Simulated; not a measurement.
# Pd2Mn, PBE: a self-consistent calculation at fixed positions

Program: an electronic-structure code (development build), plane waves with its own PAW datasets. The cell is a crystal's, with a point defect. It was generated, and needn't be a real material.

## Input

Lengths are in Å, energies in eV and positions fractional. Keys for the starting density, mixing and convergence are left out.

```yaml
crystal:
  lattice:
    - [2.603522, 0.083944, -2.593923]
    - [0.048199, 2.79644, -0.035745]
    - [2.849851, 0.012455, 2.840251]
  atoms:
    - { symbol: Pd, position: [0.983186, 0.488715, 0.502998] }
    - { symbol: Pd, position: [0.507434, 0.501463, 0.987742] }
    - { symbol: Mn, position: [0.025719, 0.988464, 2.8e-05] }
kpoints:
  mp_grid: { grid: [5, 6, 5], shift: [0.5, 0.5, 0.5] }
magnetization:
  spin_polarized: false
scf:
  occupations: { method: fermi_dirac }
  lower_state_search: "off"
hamiltonian:
  pseudopotentials: { kind: paw }
  xc: pbe
basis:
  ecutwfc: 420
```

## Result

- Free energy: -17841.7763 eV per cell, -5947.2588 eV per atom (its zero depends on the PAW datasets)
- Energy extrapolated to zero smearing: -17841.6757 eV per cell
- Valence electrons: 51
- k-points at the start of the run: 75
- Spin: not polarised

Electrons near each atom are the smooth valence density's integral over a sphere (radii in Å: Pd 1.40, Mn 1.40). The spheres may overlap, only waves up to 11 Å⁻¹ are summed, and the values aren't ionic charges.

| Atom | Electrons |
|---|---|
| Pd 1 | 17.58 |
| Pd 2 | 17.85 |
| Mn 3 | 15.58 |

Long-wave Fourier components of the smooth valence density, as its integral over the cell times exp(-iG·r), in electrons:

| h k l | d, Å | Re | Im |
|---|---|---|---|
| 0 0 1 | 4.023 | 11.9 | 1.33 |
| 1 0 0 | 3.672 | 11.4 | 0.15 |
| 0 1 0 | 2.794 | -11.9 | 0.05 |
| 1 0 1 | 2.717 | -11.6 | -2.81 |
| 1 0 -1 | 2.708 | -11.4 | -1.58 |
| 0 1 1 | 2.302 | 8.51 | 0.48 |
| 0 1 -1 | 2.288 | 8.45 | 2.18 |
| 1 1 0 | 2.272 | 8.49 | -2.78 |
| 1 -1 0 | 2.178 | 7.86 | -2.48 |
| 0 0 2 | 2.012 | 22.3 | 0.86 |
| 1 1 1 | 1.985 | 21.9 | 0.64 |
| 1 1 -1 | 1.973 | 21.6 | -0.21 |
| 1 -1 -1 | 1.918 | 20.7 | -2.07 |
| 1 -1 1 | 1.913 | 20.7 | -1.26 |

This state isn't known to be the ground state.
